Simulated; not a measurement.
# Cs2Co2Cl6, PBE: a self-consistent calculation at fixed positions

Program: an electronic-structure code (development build), plane waves with its own PAW datasets. The cell is strained, with displaced atoms. It was generated, and needn't be a real material.

## Input

Lengths are in Å, energies in eV and positions fractional. Keys for the starting density, mixing and convergence are left out.

```yaml
crystal:
  lattice:
    - [6.892538, -0.135831, -0.090522]
    - [-3.563902, 6.088132, 0.025362]
    - [-0.075811, -0.019243, 5.980435]
  atoms:
    - { symbol: Cs, position: [0.360399, 0.662487, 0.763419] }
    - { symbol: Cs, position: [0.662221, 0.342392, 0.270814] }
    - { symbol: Co, position: [0.012732, 0.01516, 0.046405] }
    - { symbol: Co, position: [0.96906, 0.96285, 0.494757] }
    - { symbol: Cl, position: [0.136958, 0.841957, 0.260522] }
    - { symbol: Cl, position: [0.317711, 0.15254, 0.710419] }
    - { symbol: Cl, position: [0.171716, 0.320173, 0.238662] }
    - { symbol: Cl, position: [0.846463, 0.191939, 0.729469] }
    - { symbol: Cl, position: [0.720568, 0.870428, 0.241233] }
    - { symbol: Cl, position: [0.843499, 0.709805, 0.722678] }
kpoints:
  mp_grid: { grid: [3, 3, 3], shift: [0.5, 0.5, 0.0] }
magnetization:
  spin_polarized: false
scf:
  occupations: { method: fermi_dirac }
  lower_state_search: "off"
hamiltonian:
  pseudopotentials: { kind: paw }
  xc: pbe
basis:
  ecutwfc: 420
```

## Result

- Free energy: -28080.0832 eV per cell, -2808.0083 eV per atom (its zero depends on the PAW datasets)
- Energy extrapolated to zero smearing: -28079.9343 eV per cell
- Valence electrons: 94
- k-points at the start of the run: 14
- Spin: not polarised

Electrons near each atom are the smooth valence density's integral over a sphere (radii in Å: Cs 1.40, Co 1.39, Cl 1.28). The spheres may overlap, only waves up to 11 Å⁻¹ are summed, and the values aren't ionic charges.

| Atom | Electrons |
|---|---|
| Cs 1 | 6.70 |
| Cs 2 | 6.71 |
| Co 3 | 16.83 |
| Co 4 | 17.08 |
| Cl 5 | 6.32 |
| Cl 6 | 6.21 |
| Cl 7 | 6.29 |
| Cl 8 | 6.18 |
| Cl 9 | 6.46 |
| Cl 10 | 6.36 |

Long-wave Fourier components of the smooth valence density, as its integral over the cell times exp(-iG·r), in electrons:

| h k l | d, Å | Re | Im |
|---|---|---|---|
| 1 -1 0 | 6.081 | 35.1 | -0.87 |
| 0 1 0 | 6.017 | 32.3 | 1.31 |
| 0 0 1 | 5.979 | -3.86 | -5.06 |
| 1 0 0 | 5.878 | 32.8 | 2.80 |
| 1 -1 -1 | 4.305 | 1.50 | 9.55 |
| 0 1 -1 | 4.256 | 0.56 | 1.77 |
| 1 0 -1 | 4.247 | -1.49 | 1.65 |
| 0 1 1 | 4.226 | -2.55 | -8.40 |
| 1 -1 1 | 4.223 | -3.04 | -1.94 |
| 1 0 1 | 4.139 | -0.01 | -10.9 |
| 1 -2 0 | 3.527 | 26.2 | -5.71 |
| 2 -1 0 | 3.443 | 26.1 | -0.10 |
| 1 1 0 | 3.408 | 25.1 | 4.78 |
| 1 -2 -1 | 3.047 | -4.22 | 9.05 |

This state isn't known to be the ground state.
